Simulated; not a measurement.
# Y3Sn7Co2, PBE: a self-consistent calculation at fixed positions

Program: an electronic-structure code (development build), plane waves with its own PAW datasets. The cell is a known structure type with other elements put in, then strained and with its atoms displaced. It was generated, and needn't be a real material.

## Input

Lengths are in Å, energies in eV and positions fractional. Keys for the starting density, mixing and convergence are left out.

```yaml
crystal:
  lattice:
    - [4.596851, -0.049404, -0.055399]
    - [2.446959, -13.76758, 0.400954]
    - [0.05552, 0.142885, -4.613418]
  atoms:
    - { symbol: "Y", position: [0.188702, 0.628233, 0.996715] }
    - { symbol: "Y", position: [0.81268, 0.365053, 0.044299] }
    - { symbol: Sn, position: [0.036641, 0.817057, 0.495462] }
    - { symbol: Sn, position: [0.924087, 0.186754, 0.494035] }
    - { symbol: "Y", position: [0.506971, 0.000523, 0.495669] }
    - { symbol: Sn, position: [0.020045, 0.994833, 0.977879] }
    - { symbol: Sn, position: [0.280695, 0.436163, 0.46973] }
    - { symbol: Sn, position: [0.703052, 0.565894, 0.489926] }
    - { symbol: Sn, position: [0.406803, 0.17908, 0.993095] }
    - { symbol: Sn, position: [0.584718, 0.814973, 0.019163] }
    - { symbol: Co, position: [0.373623, 0.255192, 0.482505] }
    - { symbol: Co, position: [0.640882, 0.740706, 0.487289] }
kpoints:
  mp_grid: { grid: [4, 2, 4], shift: [0.0, 0.5, 0.0] }
magnetization:
  spin_polarized: false
scf:
  occupations: { method: fermi_dirac }
  lower_state_search: "off"
hamiltonian:
  pseudopotentials: { kind: paw }
  xc: pbe
basis:
  ecutwfc: 420
```

## Result

- Free energy: -63972.2895 eV per cell, -5331.0241 eV per atom (its zero depends on the PAW datasets)
- Energy extrapolated to zero smearing: -63972.1759 eV per cell
- Valence electrons: 165
- k-points at the start of the run: 16
- Spin: not polarised

Electrons near each atom are the smooth valence density's integral over a sphere (radii in Å: Y 1.40, Sn 1.40, Co 1.39). The spheres may overlap, only waves up to 11 Å⁻¹ are summed, and the values aren't ionic charges.

| Atom | Electrons |
|---|---|
| Y 1 | 8.74 |
| Y 2 | 8.76 |
| Sn 3 | 12.40 |
| Sn 4 | 12.37 |
| Y 5 | 8.84 |
| Sn 6 | 12.22 |
| Sn 7 | 12.37 |
| Sn 8 | 12.39 |
| Sn 9 | 12.35 |
| Sn 10 | 12.35 |
| Co 11 | 16.90 |
| Co 12 | 17.00 |

Long-wave Fourier components of the smooth valence density, as its integral over the cell times exp(-iG·r), in electrons:

| h k l | d, Å | Re | Im |
|---|---|---|---|
| 0 1 0 | 13.720 | 5.44 | 0.32 |
| 0 2 0 | 6.860 | -27.9 | -0.57 |
| 0 0 1 | 4.606 | -33.2 | -7.78 |
| 0 3 0 | 4.574 | -13.9 | 1.58 |
| 1 1 0 | 4.549 | -18.3 | 0.84 |
| 1 0 0 | 4.515 | -14.4 | 1.60 |
| 0 1 -1 | 4.451 | 15.4 | -4.20 |
| 0 1 1 | 4.286 | 12.9 | 4.79 |
| 1 2 0 | 4.144 | 17.4 | -1.36 |
| 1 -1 0 | 4.069 | 28.4 | -1.40 |
| 0 2 -1 | 3.939 | 13.3 | -2.84 |
| 0 2 1 | 3.718 | 21.0 | 3.85 |
| 1 3 0 | 3.563 | 15.4 | -0.04 |
| 1 -2 0 | 3.485 | 15.2 | -6.81 |

This state isn't known to be the ground state.
